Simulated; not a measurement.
# CaI2H2, a composed functional: a self-consistent calculation at fixed positions

Program: an electronic-structure code (development build), plane waves with its own PAW datasets. The cell is a known structure type with other elements put in, then strained and with its atoms displaced. It was generated, and needn't be a real material.

## Input

Lengths are in Å, energies in eV and positions fractional. Keys for the starting density, mixing and convergence are left out.

```yaml
crystal:
  lattice:
    - [2.422994, 4.190274, 0.001508]
    - [-2.425171, 4.19153, 0.007986]
    - [-0.008817, 0.007459, 6.586609]
  atoms:
    - { symbol: Ca, position: [0.993926, 0.98217, 0.00375] }
    - { symbol: I, position: [0.343658, 0.342419, 0.229925] }
    - { symbol: I, position: [0.672542, 0.653038, 0.761575] }
    - { symbol: H, position: [0.340658, 0.312476, 0.427019] }
    - { symbol: H, position: [0.651574, 0.670833, 0.567884] }
kpoints:
  mp_grid: { grid: [4, 4, 3], shift: [0.0, 0.0, 0.0] }
magnetization:
  spin_polarized: false
scf:
  occupations: { method: fermi_dirac }
  lower_state_search: "off"
hamiltonian:
  pseudopotentials: { kind: paw }
  xc: { exchange: { pbe: 0.18, rpbe: 0.82 }, correlation: pbesol }
basis:
  ecutwfc: 420
```

## Result

- Free energy: -16910.7592 eV per cell, -3382.1518 eV per atom (its zero depends on the PAW datasets)
- Energy extrapolated to zero smearing: -16910.6986 eV per cell
- Valence electrons: 46
- k-points at the start of the run: 26
- Spin: not polarised

Electrons near each atom are the smooth valence density's integral over a sphere (radii in Å: Ca 1.40, I 1.40, H 0.66). The spheres may overlap, only waves up to 11 Å⁻¹ are summed, and the values aren't ionic charges.

| Atom | Electrons |
|---|---|
| Ca 1 | 8.51 |
| I 2 | 15.51 |
| I 3 | 15.53 |
| H 4 | 1.00 |
| H 5 | 1.04 |

Long-wave Fourier components of the smooth valence density, as its integral over the cell times exp(-iG·r), in electrons:

| h k l | d, Å | Re | Im |
|---|---|---|---|
| 0 0 1 | 6.587 | 9.90 | -0.15 |
| 0 1 0 | 4.198 | -7.84 | 0.56 |
| 1 0 0 | 4.196 | -6.74 | 0.92 |
| 1 1 0 | 4.191 | -4.51 | 1.43 |
| 0 1 1 | 3.545 | -13.8 | -0.26 |
| 1 0 -1 | 3.541 | 25.8 | -1.01 |
| 1 1 1 | 3.539 | 27.1 | 0.73 |
| 1 0 1 | 3.537 | -14.1 | 0.60 |
| 0 1 -1 | 3.534 | 24.8 | 0.69 |
| 1 1 -1 | 3.532 | -15.1 | 2.49 |
| 0 0 2 | 3.293 | -14.7 | -1.42 |
| 0 1 2 | 2.595 | 12.2 | 0.81 |
| 1 1 2 | 2.592 | 14.3 | 0.58 |
| 1 0 -2 | 2.592 | 15.6 | -0.80 |

This state isn't known to be the ground state.
